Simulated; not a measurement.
# Se4Pb4O12, r2SCAN: a self-consistent calculation at fixed positions

Program: an electronic-structure code (development build), plane waves with its own PAW datasets. The cell is a crystal's, with a point defect. It was generated, and needn't be a real material. It carries a charge of -1 e.

## Input

Lengths are in Å, energies in eV and positions fractional. Keys for the starting density, mixing and convergence are left out.

```yaml
crystal:
  lattice:
    - [6.357927, 0.084334, -6.414982]
    - [0.004066, 5.531746, -0.06912]
    - [2.706185, -0.077634, 6.470343]
  atoms:
    - { symbol: Se, position: [0.468513, 0.741982, 0.626569] }
    - { symbol: Pb, position: [0.964673, 0.74489, 0.127359] }
    - { symbol: Se, position: [0.039465, 0.251743, 0.879593] }
    - { symbol: Se, position: [0.527178, 0.253086, 0.381941] }
    - { symbol: O, position: [0.290602, 0.765059, 0.417655] }
    - { symbol: O, position: [0.789731, 0.764211, 0.921791] }
    - { symbol: O, position: [0.197366, 0.239145, 0.075747] }
    - { symbol: O, position: [0.718124, 0.255615, 0.597655] }
    - { symbol: Pb, position: [0.173282, 0.253862, 0.466818] }
    - { symbol: Se, position: [0.672336, 0.243484, 0.973186] }
    - { symbol: Pb, position: [0.322713, 0.742224, 0.02868] }
    - { symbol: Pb, position: [0.837608, 0.758707, 0.540658] }
    - { symbol: O, position: [0.42869, 0.50832, 0.763593] }
    - { symbol: O, position: [0.939294, 0.49732, 0.265997] }
    - { symbol: O, position: [0.067554, 0.007267, 0.726771] }
    - { symbol: O, position: [0.561331, 0.997644, 0.219844] }
    - { symbol: O, position: [0.059854, 0.495735, 0.740709] }
    - { symbol: O, position: [0.576599, 0.473334, 0.241486] }
    - { symbol: O, position: [0.437177, 0.986205, 0.768497] }
    - { symbol: O, position: [0.942812, 0.982604, 0.284299] }
kpoints:
  mp_grid: { grid: [2, 3, 3], shift: [0.0, 0.0, 0.5] }
magnetization:
  spin_polarized: false
scf:
  occupations: { method: cold, width: 0.0133 }
  lower_state_search: "off"
hamiltonian:
  pseudopotentials: { kind: paw }
  xc: r2scan
total_charge: -1
basis:
  ecutwfc: 500
```

## Result

- Free energy: -76386.9517 eV per cell, -3819.3476 eV per atom (its zero depends on the PAW datasets)
- Energy extrapolated to zero smearing: -76386.9516 eV per cell
- Valence electrons: 193
- k-points at the start of the run: 10
- Spin: not polarised

Electrons near each atom are the smooth valence density's integral over a sphere (radii in Å: Se 1.40, Pb 1.40, O 0.95). The spheres may overlap, only waves up to 11 Å⁻¹ are summed, and the values aren't ionic charges.

| Atom | Electrons |
|---|---|
| Se 1 | 16.51 |
| Pb 2 | 14.11 |
| Se 3 | 17.13 |
| Se 4 | 15.92 |
| O 5 | 5.73 |
| O 6 | 5.85 |
| O 7 | 5.94 |
| O 8 | 5.60 |
| Pb 9 | 11.77 |
| Se 10 | 14.41 |
| Pb 11 | 11.75 |
| Pb 12 | 11.77 |
| O 13 | 5.68 |
| O 14 | 5.81 |
| O 15 | 5.71 |
| O 16 | 5.57 |
| O 17 | 5.75 |
| O 18 | 5.66 |
| O 19 | 5.67 |
| O 20 | 5.83 |

Long-wave Fourier components of the smooth valence density, as the integral over the cell of the density times exp(-iG·r), in electrons:

| h k l | d, Å | Re | Im |
|---|---|---|---|
| 1 0 0 | 8.340 | -1.58 | 0.49 |
| 0 0 1 | 6.476 | 1.02 | 3.35 |
| 1 0 -1 | 6.452 | 9.17 | 1.79 |
| 0 1 0 | 5.530 | 0.16 | -5.40 |
| 1 1 0 | 4.633 | 3.16 | -0.23 |
| 1 -1 0 | 4.586 | -2.65 | 1.41 |
| 1 0 1 | 4.368 | 19.7 | 3.52 |
| 2 0 -1 | 4.346 | -4.84 | -7.15 |
| 1 1 -1 | 4.252 | -17.3 | -1.25 |
| 0 1 -1 | 4.240 | 2.74 | -5.04 |
| 0 1 1 | 4.172 | -2.05 | -5.22 |
| 2 0 0 | 4.170 | 30.6 | -4.06 |
| 1 -1 -1 | 4.148 | 14.7 | 2.18 |
| 1 0 -2 | 3.506 | -2.76 | -1.35 |

This state isn't known to be the ground state.
